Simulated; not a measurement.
# F2S2Pr2, r2SCAN: a self-consistent calculation at fixed positions

Program: an electronic-structure code (development build), plane waves with its own PAW datasets. The cell is a slab in vacuum. It was generated, and needn't be a real material.

## Input

Lengths are in Å, energies in eV and positions fractional. Keys for the starting density, mixing and convergence are left out.

```yaml
crystal:
  lattice:
    - [5.568896, 0.0, 0.0]
    - [-0.131862, 6.877396, 0.0]
    - [0.0, 0.0, 18.47591207]
  atoms:
    - { symbol: F, position: [0.383697, 0.039769, 0.4785236] }
    - { symbol: F, position: [0.889923, 0.000258, 0.46005848] }
    - { symbol: S, position: [0.610009, 0.667145, 0.53994152] }
    - { symbol: S, position: [0.135389, 0.357095, 0.53967223] }
    - { symbol: Pr, position: [0.644859, 0.242959, 0.52679842], spin: 2.0 }
    - { symbol: Pr, position: [0.133764, 0.740068, 0.52586663], spin: 2.0 }
kpoints:
  mp_grid: { grid: [3, 3, 1], shift: [0.5, 0.0, 0.0] }
magnetization:
  spin_polarized: true
scf:
  occupations: { method: fermi_dirac }
hamiltonian:
  pseudopotentials: { kind: paw }
  xc: r2scan
efield:
  axis: 3
  dipole_correction: true
basis:
  ecutwfc: 500
```

## Result

- Free energy: -17337.9324 eV per cell, -2889.6554 eV per atom (its zero depends on the PAW datasets)
- Energy extrapolated to zero smearing: -17337.9265 eV per cell
- Valence electrons: 52
- k-points at the start of the run: 5
- Spin: collinear
- Total spin moment of the cell: about 4.0 μB

Electrons near each atom are the smooth valence density's integral over a sphere (radii in Å: F 0.96, S 1.32, Pr 1.40). The spheres may overlap, only waves up to 11 Å⁻¹ are summed, and the values aren't ionic charges. The spin moments are the program's own, from other spheres that don't overlap.

| Atom | Electrons | Spin moment, μB |
|---|---|---|
| F 1 | 6.73 | -0.02 |
| F 2 | 6.68 | -0.02 |
| S 3 | 5.32 | -0.09 |
| S 4 | 5.37 | -0.09 |
| Pr 5 | 10.32 | 1.93 |
| Pr 6 | 10.32 | 2.03 |

Long-wave Fourier components of the smooth valence density, as the integral over the cell of the density times exp(-iG·r), in electrons:

| h k l | d, Å | Re | Im |
|---|---|---|---|
| 0 0 1 | 18.476 | -50.0 | 4.32 |
| 0 0 2 | 9.238 | 44.5 | -7.65 |
| 0 1 0 | 6.877 | 7.16 | -1.22 |
| 0 1 1 | 6.445 | -7.47 | -3.10 |
| 0 1 -1 | 6.445 | -6.84 | 5.54 |
| 0 0 3 | 6.159 | -36.5 | 9.40 |
| 1 0 0 | 5.568 | 0.16 | -0.30 |
| 0 1 2 | 5.516 | 7.65 | 6.83 |
| 0 1 -2 | 5.516 | 6.46 | -9.21 |
| 1 0 1 | 5.331 | 0.44 | -0.33 |
| 1 0 -1 | 5.331 | -0.56 | 1.11 |
| 1 0 2 | 4.769 | -1.13 | 0.67 |
| 1 0 -2 | 4.769 | 0.70 | -1.95 |
| 0 0 4 | 4.619 | 27.5 | -9.46 |

This state isn't known to be the ground state. An open f shell has many self-consistent states, and a run often ends in a higher one.
